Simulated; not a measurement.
# Lu2N6C3, r2SCAN: a self-consistent calculation at fixed positions

Program: an electronic-structure code (development build), plane waves with its own PAW datasets. The cell is strained, with displaced atoms. It was generated, and needn't be a real material. It carries a charge of +1 e.

## Input

Lengths are in Å, energies in eV and positions fractional. Keys for the starting density, mixing and convergence are left out.

```yaml
crystal:
  lattice:
    - [3.144597, 1.790738, 4.849788]
    - [-3.184826, 1.77011, 4.883207]
    - [-0.037979, -3.628756, 4.891631]
  atoms:
    - { symbol: Lu, position: [0.189888, 0.167864, 0.161765] }
    - { symbol: Lu, position: [0.833758, 0.807783, 0.829275] }
    - { symbol: "N", position: [0.81505, 0.412051, 0.008789] }
    - { symbol: "N", position: [0.004803, 0.818195, 0.399676] }
    - { symbol: "N", position: [0.419391, 0.013067, 0.808031] }
    - { symbol: "N", position: [0.991298, 0.591604, 0.184178] }
    - { symbol: "N", position: [0.591226, 0.179172, 0.985476] }
    - { symbol: "N", position: [0.18205, 0.974477, 0.594589] }
    - { symbol: C, position: [0.296439, 0.004245, 0.697403] }
    - { symbol: C, position: [0.704285, 0.294414, 0.990983] }
    - { symbol: C, position: [0.019538, 0.68445, 0.293377] }
kpoints:
  mp_grid: { grid: [4, 4, 4], shift: [0.5, 0.0, 0.0] }
magnetization:
  spin_polarized: false
scf:
  occupations: { method: fermi_dirac }
  lower_state_search: "off"
hamiltonian:
  pseudopotentials: { kind: paw }
  xc: r2scan
total_charge: 1
basis:
  ecutwfc: 500
```

## Result

- Free energy: -32564.9983 eV per cell, -2960.4544 eV per atom (its zero depends on the PAW datasets)
- Energy extrapolated to zero smearing: -32564.9102 eV per cell
- Valence electrons: 91
- k-points at the start of the run: 32
- Spin: not polarised

Electrons near each atom are the smooth valence density's integral over a sphere (radii in Å: Lu 1.40, N 1.02, C 1.06). The spheres may overlap, only waves up to 11 Å⁻¹ are summed, and the values aren't ionic charges.

| Atom | Electrons |
|---|---|
| Lu 1 | 22.90 |
| Lu 2 | 22.95 |
| N 3 | 5.33 |
| N 4 | 5.37 |
| N 5 | 5.32 |
| N 6 | 5.50 |
| N 7 | 5.42 |
| N 8 | 5.33 |
| C 9 | 5.09 |
| C 10 | 5.19 |
| C 11 | 5.49 |

Long-wave Fourier components of the smooth valence density, as the integral over the cell of the density times exp(-iG·r), in electrons:

| h k l | d, Å | Re | Im |
|---|---|---|---|
| 0 1 0 | 5.112 | 24.1 | 1.64 |
| 1 0 0 | 5.107 | 24.7 | -1.31 |
| 0 0 1 | 5.088 | 27.5 | 0.84 |
| 1 1 1 | 4.875 | -30.4 | -0.94 |
| 0 1 1 | 4.414 | -23.7 | -2.11 |
| 1 0 1 | 4.359 | -23.9 | 0.74 |
| 1 1 0 | 4.329 | -26.4 | 0.65 |
| 1 -1 0 | 3.164 | 21.8 | -25.6 |
| 1 0 -1 | 3.142 | 23.4 | 17.4 |
| 0 1 -1 | 3.124 | 22.4 | -18.9 |
| 1 1 2 | 3.042 | -9.62 | -1.01 |
| 1 2 1 | 3.042 | -7.26 | -0.63 |
| 2 1 1 | 3.022 | -6.05 | 0.62 |
| 1 -1 -1 | 2.699 | 5.31 | -2.71 |

This state isn't known to be the ground state.
